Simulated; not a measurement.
# Pd9Cd9Pr9, LDA: a self-consistent calculation at fixed positions

Program: an electronic-structure code (development build), plane waves with its own PAW datasets. The cell is a slab in vacuum. It was generated, and needn't be a real material.

## Input

Lengths are in Å, energies in eV and positions fractional. Keys for the starting density, mixing and convergence are left out.

```yaml
crystal:
  lattice:
    - [7.804731, 0.0, 0.0]
    - [0.003981, -4.145389, 0.0]
    - [0.0, 0.0, 28.40615]
  atoms:
    - { symbol: Pd, position: [0.244346, 0.001073, 0.046346] }
    - { symbol: Pd, position: [0.728041, 0.080759, 0.275744] }
    - { symbol: Pd, position: [0.237898, 0.030321, 0.514546] }
    - { symbol: Pd, position: [0.237281, 0.00737, 0.19709] }
    - { symbol: Pd, position: [0.753859, 0.016284, 0.433932] }
    - { symbol: Pd, position: [0.260273, 0.036593, 0.67909] }
    - { symbol: Cd, position: [0.007953, 0.965321, 0.122197] }
    - { symbol: Cd, position: [0.514907, 0.009141, 0.36283] }
    - { symbol: Cd, position: [0.015982, 0.047473, 0.605022] }
    - { symbol: Cd, position: [0.639715, 0.989348, 0.062041] }
    - { symbol: Cd, position: [0.132156, 0.991347, 0.285986] }
    - { symbol: Cd, position: [0.622781, 0.028275, 0.526868] }
    - { symbol: Cd, position: [0.667642, 0.969034, 0.188838] }
    - { symbol: Cd, position: [0.136156, 0.015741, 0.417737] }
    - { symbol: Cd, position: [0.62829, 0.001233, 0.65763] }
    - { symbol: Pd, position: [0.760763, 0.519828, 0.120073] }
    - { symbol: Pd, position: [0.255391, 0.544698, 0.354877] }
    - { symbol: Pd, position: [0.771588, 0.55779, 0.608019] }
    - { symbol: Pr, position: [0.336427, 0.510041, 0.11471] }
    - { symbol: Pr, position: [0.853389, 0.512341, 0.351698] }
    - { symbol: Pr, position: [0.371695, 0.429865, 0.598519] }
    - { symbol: Pr, position: [0.952309, 0.481968, 0.213302] }
    - { symbol: Pr, position: [0.480266, 0.487418, 0.452039] }
    - { symbol: Pr, position: [0.966306, 0.499461, 0.700299] }
    - { symbol: Pr, position: [0.010081, 0.545096, 0.025015] }
    - { symbol: Pr, position: [0.477454, 0.48066, 0.255938] }
    - { symbol: Pr, position: [0.96805, 0.529089, 0.502496] }
kpoints:
  mp_grid: { grid: [3, 4, 1], shift: [0.5, 0.5, 0.0] }
magnetization:
  spin_polarized: false
scf:
  occupations: { method: fermi_dirac }
  lower_state_search: "off"
hamiltonian:
  pseudopotentials: { kind: paw }
  xc: lda
basis:
  ecutwfc: 420
```

## Result

- Free energy: -195432.7252 eV per cell, -7238.2491 eV per atom (its zero depends on the PAW datasets)
- Energy extrapolated to zero smearing: -195430.3421 eV per cell
- Valence electrons: 459
- k-points at the start of the run: 6
- Spin: not polarised

Electrons near each atom are the smooth valence density's integral over a sphere (radii in Å: Pd 1.40, Cd 1.40, Pr 1.40). The spheres may overlap, only waves up to 11 Å⁻¹ are summed, and the values aren't ionic charges.

| Atom | Electrons |
|---|---|
| Pd 1 | 17.32 |
| Pd 2 | 17.42 |
| Pd 3 | 17.23 |
| Pd 4 | 17.28 |
| Pd 5 | 17.27 |
| Pd 6 | 17.15 |
| Cd 7 | 18.89 |
| Cd 8 | 18.82 |
| Cd 9 | 18.80 |
| Cd 10 | 18.70 |
| Cd 11 | 18.81 |
| Cd 12 | 18.79 |
| Cd 13 | 18.92 |
| Cd 14 | 18.77 |
| Cd 15 | 18.80 |
| Pd 16 | 17.26 |
| Pd 17 | 17.18 |
| Pd 18 | 17.25 |
| Pr 19 | 10.39 |
| Pr 20 | 10.35 |
| Pr 21 | 10.36 |
| Pr 22 | 10.44 |
| Pr 23 | 10.39 |
| Pr 24 | 10.36 |
| Pr 25 | 10.44 |
| Pr 26 | 10.44 |
| Pr 27 | 10.35 |

Long-wave Fourier components of the smooth valence density, as the integral over the cell of the density times exp(-iG·r), in electrons:

| h k l | d, Å | Re | Im |
|---|---|---|---|
| 0 0 1 | 28.406 | -96.9 | -126 |
| 0 0 2 | 14.203 | 11.2 | -104 |
| 0 0 3 | 9.469 | 29.2 | -20.0 |
| 1 0 0 | 7.805 | 13.6 | 6.49 |
| 1 0 1 | 7.526 | 10.4 | 2.12 |
| 1 0 -1 | 7.526 | 10.8 | -1.01 |
| 0 0 4 | 7.101 | -42.7 | -6.39 |
| 1 0 2 | 6.840 | 23.8 | -16.8 |
| 1 0 -2 | 6.840 | -27.6 | 13.6 |
| 1 0 3 | 6.022 | -13.5 | -18.6 |
| 1 0 -3 | 6.022 | 10.2 | -17.6 |
| 0 0 5 | 5.681 | -8.77 | -42.4 |
| 1 0 4 | 5.253 | -3.94 | -13.7 |
| 1 0 -4 | 5.253 | 1.89 | -19.1 |

This state isn't known to be the ground state. Spin polarisation was switched off, and a magnetic state may lie much lower.
